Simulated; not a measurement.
# Zn4Ag4P12, PBE: a self-consistent calculation at fixed positions

Program: an electronic-structure code (development build), plane waves with its own PAW datasets. The cell is a slab in vacuum. It was generated, and needn't be a real material.

## Input

Lengths are in Å, energies in eV and positions fractional. Keys for the starting density, mixing and convergence are left out.

```yaml
crystal:
  lattice:
    - [4.261998, 0.0, 0.0]
    - [0.01599, 4.286418, 0.0]
    - [0.0, 0.0, 26.218049]
  atoms:
    - { symbol: Zn, position: [0.503535, 0.493421, 0.12031] }
    - { symbol: Zn, position: [0.521385, 0.494894, 0.282075] }
    - { symbol: Zn, position: [0.530231, 0.483377, 0.442138] }
    - { symbol: Zn, position: [0.541211, 0.492441, 0.601516] }
    - { symbol: Ag, position: [0.993945, 0.991091, 0.039131] }
    - { symbol: Ag, position: [0.016542, 0.01636, 0.201218] }
    - { symbol: Ag, position: [0.026773, 0.983936, 0.360737] }
    - { symbol: Ag, position: [0.028563, 0.984445, 0.521047] }
    - { symbol: P, position: [0.501358, 0.488305, 0.042358] }
    - { symbol: P, position: [0.522746, 0.482772, 0.200339] }
    - { symbol: P, position: [0.519882, 0.489274, 0.360322] }
    - { symbol: P, position: [0.535857, 0.477139, 0.521826] }
    - { symbol: P, position: [0.006103, 0.491267, 0.121602] }
    - { symbol: P, position: [0.023437, 0.481323, 0.281191] }
    - { symbol: P, position: [0.030079, 0.487419, 0.441104] }
    - { symbol: P, position: [0.040769, 0.486077, 0.599678] }
    - { symbol: P, position: [0.50606, 0.000832, 0.119931] }
    - { symbol: P, position: [0.519626, 0.986208, 0.278332] }
    - { symbol: P, position: [0.527357, 0.974451, 0.441089] }
    - { symbol: P, position: [0.527072, 0.967406, 0.601058] }
kpoints:
  mp_grid: { grid: [4, 4, 1], shift: [0.0, 0.0, 0.0] }
magnetization:
  spin_polarized: false
scf:
  occupations: { method: fermi_dirac }
  lower_state_search: "off"
hamiltonian:
  pseudopotentials: { kind: paw }
  xc: pbe
basis:
  ecutwfc: 420
```

## Result

- Free energy: -52679.4672 eV per cell, -2633.9734 eV per atom (its zero depends on the PAW datasets)
- Energy extrapolated to zero smearing: -52679.2610 eV per cell
- Valence electrons: 184
- k-points at the start of the run: 10
- Spin: not polarised

Electrons near each atom are the smooth valence density's integral over a sphere (radii in Å: Zn 1.40, Ag 1.40, P 1.39). The spheres may overlap, only waves up to 11 Å⁻¹ are summed, and the values aren't ionic charges.

| Atom | Electrons |
|---|---|
| Zn 1 | 13.16 |
| Zn 2 | 13.07 |
| Zn 3 | 13.02 |
| Zn 4 | 12.67 |
| Ag 5 | 17.85 |
| Ag 6 | 17.96 |
| Ag 7 | 17.94 |
| Ag 8 | 17.93 |
| P 9 | 4.38 |
| P 10 | 4.69 |
| P 11 | 4.71 |
| P 12 | 4.72 |
| P 13 | 4.64 |
| P 14 | 4.66 |
| P 15 | 4.65 |
| P 16 | 4.59 |
| P 17 | 4.62 |
| P 18 | 4.64 |
| P 19 | 4.63 |
| P 20 | 4.59 |

Long-wave Fourier components of the smooth valence density, as its integral over the cell times exp(-iG·r), in electrons:

| h k l | d, Å | Re | Im |
|---|---|---|---|
| 0 0 1 | 26.218 | -34.8 | -75.0 |
| 0 0 2 | 13.109 | 23.3 | -27.0 |
| 0 0 3 | 8.739 | -7.03 | -1.58 |
| 0 0 4 | 6.554 | -1.99 | -23.5 |
| 0 0 5 | 5.244 | 10.6 | -5.19 |
| 0 0 6 | 4.370 | -2.06 | -11.9 |
| 0 1 0 | 4.286 | 9.84 | -0.75 |
| 1 0 0 | 4.262 | 10.1 | 0.70 |
| 0 1 1 | 4.230 | 5.73 | -9.81 |
| 0 1 -1 | 4.230 | 9.28 | 7.02 |
| 1 0 1 | 4.207 | 5.42 | -8.22 |
| 1 0 -1 | 4.207 | 8.84 | 8.46 |
| 0 1 2 | 4.074 | 6.82 | 7.33 |
| 0 1 -2 | 4.074 | 10.5 | -2.17 |

This state isn't known to be the ground state.
